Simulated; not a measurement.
# I2Bi2O2, a composed functional: a self-consistent calculation at fixed positions

Program: an electronic-structure code (development build), plane waves with its own PAW datasets. The cell is a known structure type with other elements put in, at an estimated volume. It was generated, and needn't be a real material.

## Input

Lengths are in Å, energies in eV and positions fractional. Keys for the starting density, mixing and convergence are left out.

```yaml
crystal:
  lattice:
    - [4.081205, 0.0, 0.0]
    - [0.0, 4.081205, 0.0]
    - [0.0, 0.0, 9.3651]
  atoms:
    - { symbol: I, position: [0.25, 0.25, 0.649] }
    - { symbol: I, position: [0.75, 0.75, 0.351] }
    - { symbol: Bi, position: [0.25, 0.25, 0.206] }
    - { symbol: Bi, position: [0.75, 0.75, 0.794] }
    - { symbol: O, position: [0.75, 0.25, 0.0] }
    - { symbol: O, position: [0.25, 0.75, 0.0] }
kpoints:
  mp_grid: { grid: [5, 5, 2], shift: [0.5, 0.5, 0.5] }
magnetization:
  spin_polarized: false
scf:
  occupations: { method: fermi_dirac }
  lower_state_search: "off"
hamiltonian:
  pseudopotentials: { kind: paw }
  xc: { exchange: r2scan, correlation: pbe }
basis:
  ecutwfc: 500
```

## Result

- Free energy: -41005.7195 eV per cell, -6834.2866 eV per atom (its zero depends on the PAW datasets)
- Energy extrapolated to zero smearing: -41005.7015 eV per cell
- Valence electrons: 76
- k-points at the start of the run: 6
- Spin: not polarised

Electrons near each atom are the smooth valence density's integral over a sphere (radii in Å: I 1.40, Bi 1.40, O 0.95). The spheres may overlap, only waves up to 11 Å⁻¹ are summed, and the values aren't ionic charges.

| Atom | Electrons |
|---|---|
| I 1 | 15.14 |
| I 2 | 15.14 |
| Bi 3 | 12.40 |
| Bi 4 | 12.40 |
| O 5 | 5.36 |
| O 6 | 5.36 |

Long-wave Fourier components of the smooth valence density, as its integral over the cell times exp(-iG·r), in electrons:

| h k l | d, Å | Re | Im |
|---|---|---|---|
| 0 0 1 | 9.365 | 0.52 | 0.00 |
| 0 0 2 | 4.683 | -15.5 | 0.00 |
| 0 1 1 | 3.741 | 0.99 | 0.00 |
| 0 1 -1 | 3.741 | -0.99 | 0.00 |
| 1 0 1 | 3.741 | 0.99 | 0.00 |
| 1 0 -1 | 3.741 | -0.99 | 0.00 |
| 0 0 3 | 3.122 | 17.2 | 0.00 |
| 0 1 2 | 3.077 | -28.0 | 0.00 |
| 0 1 -2 | 3.077 | 28.0 | 0.00 |
| 1 0 2 | 3.077 | -28.0 | 0.00 |
| 1 0 -2 | 3.077 | 28.0 | 0.00 |
| 1 1 0 | 2.886 | -25.9 | 0.00 |
| 1 -1 0 | 2.886 | 25.9 | 0.00 |
| 1 1 1 | 2.758 | 15.6 | 0.00 |

This state isn't known to be the ground state.
